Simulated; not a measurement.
# F6HfFe, PBEsol with spin-orbit coupling: a self-consistent calculation at fixed positions

Program: an electronic-structure code (development build), plane waves with its own PAW datasets. The cell is a known structure type with other elements put in, then strained and with its atoms displaced. It was generated, and needn't be a real material.

## Input

Lengths are in Å, energies in eV and positions fractional. Keys for the starting density, mixing and convergence are left out.

```yaml
crystal:
  lattice:
    - [0.040595, 4.153662, 4.099591]
    - [4.177958, -0.050548, 4.190734]
    - [4.170279, 4.237126, -0.042869]
  atoms:
    - { symbol: F, position: [0.226584, 0.796914, 0.226911] }
    - { symbol: F, position: [0.242031, 0.746216, 0.764422] }
    - { symbol: F, position: [0.76053, 0.260672, 0.744475] }
    - { symbol: F, position: [0.732138, 0.213628, 0.281158] }
    - { symbol: F, position: [0.269725, 0.226239, 0.794468] }
    - { symbol: F, position: [0.743729, 0.727991, 0.228178] }
    - { symbol: Hf, position: [0.956582, 0.030459, 0.004252] }
    - { symbol: Fe, position: [0.519541, 0.445221, 0.518312], spin: 4, spin_axis: [0.70144, 0.71269, -0.00721] }
kpoints:
  mp_grid: { grid: [4, 4, 4], shift: [0.5, 0.5, 0.5] }
magnetization:
  noncollinear: true
  spin_orbit: true
scf:
  occupations: { method: fermi_dirac, width: 0.117 }
hamiltonian:
  pseudopotentials: { kind: paw_fr }
  xc: pbesol
basis:
  ecutwfc: 420
```

## Result

- Free energy: -24874.0319 eV per cell, -3109.2540 eV per atom (its zero depends on the PAW datasets)
- Energy extrapolated to zero smearing: -24873.9410 eV per cell
- Valence electrons: 84
- k-points at the start of the run: 64
- Spin: spinor wavefunctions
- Total spin moment of the cell: about (0.6, 0.7, -3.9) μB

Electrons near each atom are the smooth valence density's integral over a sphere (radii in Å: F 0.96, Hf 1.40, Fe 1.40). The spheres may overlap, only waves up to 11 Å⁻¹ are summed, and the values aren't ionic charges. The spin moments are the program's own, under a smooth weight round each atom that overlaps its neighbours', so an atom can show some of a neighbour's spin and they needn't add up to the total.

| Atom | Electrons | Spin moment (x, y, z), μB |
|---|---|---|
| F 1 | 6.68 | 0.01, 0.01, -0.03 |
| F 2 | 6.66 | 0.01, 0.01, -0.07 |
| F 3 | 6.77 | 0.03, 0.03, -0.17 |
| F 4 | 6.78 | 0.03, 0.04, -0.19 |
| F 5 | 6.71 | 0.03, 0.04, -0.20 |
| F 6 | 6.68 | 0.02, 0.02, -0.11 |
| Hf 7 | 24.20 | 0.00, 0.00, -0.02 |
| Fe 8 | 15.29 | 0.52, 0.61, -3.39 |

Long-wave Fourier components of the smooth valence density, as its integral over the cell times exp(-iG·r), in electrons:

| h k l | d, Å | Re | Im |
|---|---|---|---|
| 0 1 0 | 4.884 | 11.1 | -8.46 |
| 0 0 1 | 4.871 | 10.7 | 0.93 |
| 1 1 1 | 4.806 | 5.90 | -0.32 |
| 1 0 0 | 4.744 | 7.07 | 7.22 |
| 1 0 1 | 4.219 | 44.5 | -1.90 |
| 1 1 0 | 4.165 | 44.8 | 4.00 |
| 0 1 1 | 4.154 | 44.4 | -1.47 |
| 0 1 -1 | 3.013 | 16.7 | 5.70 |
| 1 1 2 | 2.972 | 16.2 | 0.42 |
| 1 2 1 | 2.958 | 16.8 | -3.79 |
| 1 -1 0 | 2.948 | 14.7 | -1.24 |
| 1 0 -1 | 2.924 | 16.9 | 1.71 |
| 2 1 1 | 2.918 | 17.0 | 7.07 |
| 1 0 2 | 2.563 | 7.27 | 5.73 |

This state isn't known to be the ground state.
